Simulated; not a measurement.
# Ru2FeC6N6, r2SCAN: a self-consistent calculation at fixed positions

Program: an electronic-structure code (development build), plane waves with its own PAW datasets. The cell is a known structure type with other elements put in, at an estimated volume. It was generated, and needn't be a real material.

## Input

Lengths are in Å, energies in eV and positions fractional. Keys for the starting density, mixing and convergence are left out.

```yaml
crystal:
  lattice:
    - [0.0, 5.068936, 5.068936]
    - [5.068936, 0.0, 5.068936]
    - [5.068936, 5.068936, 0.0]
  atoms:
    - { symbol: Ru, position: [0.5, 0.5, 0.5] }
    - { symbol: Ru, position: [0.25, 0.25, 0.25] }
    - { symbol: Fe, position: [0.0, 0.0, 0.0] }
    - { symbol: C, position: [0.81, 0.19, 0.19] }
    - { symbol: C, position: [0.81, 0.19, 0.81] }
    - { symbol: C, position: [0.19, 0.81, 0.81] }
    - { symbol: C, position: [0.19, 0.81, 0.19] }
    - { symbol: C, position: [0.81, 0.81, 0.19] }
    - { symbol: C, position: [0.19, 0.19, 0.81] }
    - { symbol: "N", position: [0.69, 0.31, 0.31] }
    - { symbol: "N", position: [0.69, 0.31, 0.69] }
    - { symbol: "N", position: [0.31, 0.69, 0.69] }
    - { symbol: "N", position: [0.31, 0.69, 0.31] }
    - { symbol: "N", position: [0.69, 0.69, 0.31] }
    - { symbol: "N", position: [0.31, 0.31, 0.69] }
kpoints:
  mp_grid: { grid: [3, 3, 3], shift: [0.0, 0.0, 0.0] }
magnetization:
  spin_polarized: false
scf:
  occupations: { method: fermi_dirac }
  lower_state_search: "off"
hamiltonian:
  pseudopotentials: { kind: paw }
  xc: r2scan
basis:
  ecutwfc: 500
```

## Result

- Free energy: -20073.8888 eV per cell, -1338.2593 eV per atom (its zero depends on the PAW datasets)
- Energy extrapolated to zero smearing: -20073.5452 eV per cell
- Valence electrons: 102
- k-points at the start of the run: 4
- Spin: not polarised

Electrons near each atom are the smooth valence density's integral over a sphere (radii in Å: Ru 1.40, Fe 1.40, C 1.06, N 1.02). The spheres may overlap, only waves up to 11 Å⁻¹ are summed, and the values aren't ionic charges.

| Atom | Electrons |
|---|---|
| Ru 1 | 16.35 |
| Ru 2 | 14.38 |
| Fe 3 | 17.21 |
| C 4 | 4.40 |
| C 5 | 4.40 |
| C 6 | 4.40 |
| C 7 | 4.40 |
| C 8 | 4.40 |
| C 9 | 4.40 |
| N 10 | 5.35 |
| N 11 | 5.35 |
| N 12 | 5.35 |
| N 13 | 5.35 |
| N 14 | 5.35 |
| N 15 | 5.35 |

Long-wave Fourier components of the smooth valence density, as its integral over the cell times exp(-iG·r), in electrons:

| h k l | d, Å | Re | Im |
|---|---|---|---|
| 0 0 1 | 5.853 | -1.62 | -13.5 |
| 0 1 0 | 5.853 | -1.62 | -13.5 |
| 1 0 0 | 5.853 | -1.62 | -13.5 |
| 1 1 1 | 5.853 | -1.62 | 13.5 |
| 0 1 1 | 5.069 | 33.3 | 0.00 |
| 1 0 1 | 5.069 | 33.3 | 0.00 |
| 1 1 0 | 5.069 | 33.3 | 0.00 |
| 1 2 1 | 3.584 | 28.6 | 0.00 |
| 2 1 1 | 3.584 | 28.6 | 0.00 |
| 0 1 -1 | 3.584 | 28.6 | 0.00 |
| 1 0 -1 | 3.584 | 28.6 | 0.00 |
| 1 1 2 | 3.584 | 28.6 | 0.00 |
| 1 -1 0 | 3.584 | 28.6 | 0.00 |
| 0 1 2 | 3.057 | 2.34 | 9.87 |

This state isn't known to be the ground state.
